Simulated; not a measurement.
# OSiH4, a composed functional: a self-consistent calculation at fixed positions

Program: an electronic-structure code (development build), plane waves with its own PAW datasets. The system is an isolated atom, molecule or cluster in a periodic box.

## Input

Lengths are in Å, energies in eV and positions fractional. Keys for the starting density, mixing and convergence are left out.

```yaml
crystal:
  lattice:
    - [9.541729, 0.0, 0.0]
    - [0.0, 9.613873, 0.0]
    - [0.0, 0.0, 9.166964]
  atoms:
    - { symbol: O, position: [0.630296073, 0.553102251, 0.46918202] }
    - { symbol: Si, position: [0.45941621, 0.491198921, 0.476569106] }
    - { symbol: H, position: [0.630067072, 0.633070377, 0.406603834] }
    - { symbol: H, position: [0.369703927, 0.598024408, 0.406261447] }
    - { symbol: H, position: [0.408352448, 0.461640478, 0.615181784] }
    - { symbol: H, position: [0.45161042, 0.366929623, 0.384818216] }
kpoints:
  mp_grid: { grid: [1, 1, 1], shift: [0, 0, 0] }
magnetization:
  spin_polarized: false
scf:
  occupations: { method: fermi_dirac }
hamiltonian:
  pseudopotentials: { kind: paw }
  xc: { preset: r2scan0, exx: 0.167 }
basis:
  ecutwfc: 500
```

## Result

- Free energy: -1271.3406 eV per cell, -211.8901 eV per atom (its zero depends on the PAW datasets)
- Valence electrons: 14
- k-points at the start of the run: 1
- Spin: not polarised

Electrons near each atom are the smooth valence density's integral over a sphere (radii in Å: O 0.95, Si 1.40, H 0.66). The spheres may overlap, only waves up to 11 Å⁻¹ are summed, and the values aren't ionic charges.

| Atom | Electrons |
|---|---|
| O 1 | 5.92 |
| Si 2 | 4.50 |
| H 3 | 1.07 |
| H 4 | 0.74 |
| H 5 | 0.79 |
| H 6 | 0.75 |

Long-wave Fourier components of the smooth valence density, as its integral over the cell times exp(-iG·r), in electrons:

| h k l | d, Å | Re | Im |
|---|---|---|---|
| 0 1 0 | 9.614 | -12.1 | 1.97 |
| 1 0 0 | 9.542 | -10.3 | 2.61 |
| 0 0 1 | 9.167 | -12.2 | -2.63 |
| 1 1 0 | 6.772 | 7.11 | -3.47 |
| 1 -1 0 | 6.772 | 10.6 | -1.43 |
| 0 1 1 | 6.634 | 11.1 | 0.08 |
| 0 1 -1 | 6.634 | 9.99 | -3.98 |
| 1 0 1 | 6.611 | 9.65 | -0.85 |
| 1 0 -1 | 6.611 | 8.18 | -4.67 |
| 1 1 1 | 5.447 | -7.12 | 2.46 |
| 1 1 -1 | 5.447 | -5.11 | 4.83 |
| 1 -1 1 | 5.447 | -9.76 | -0.21 |
| 1 -1 -1 | 5.447 | -8.84 | 3.19 |
| 0 2 0 | 4.807 | 7.60 | -3.41 |

This state isn't known to be the ground state.
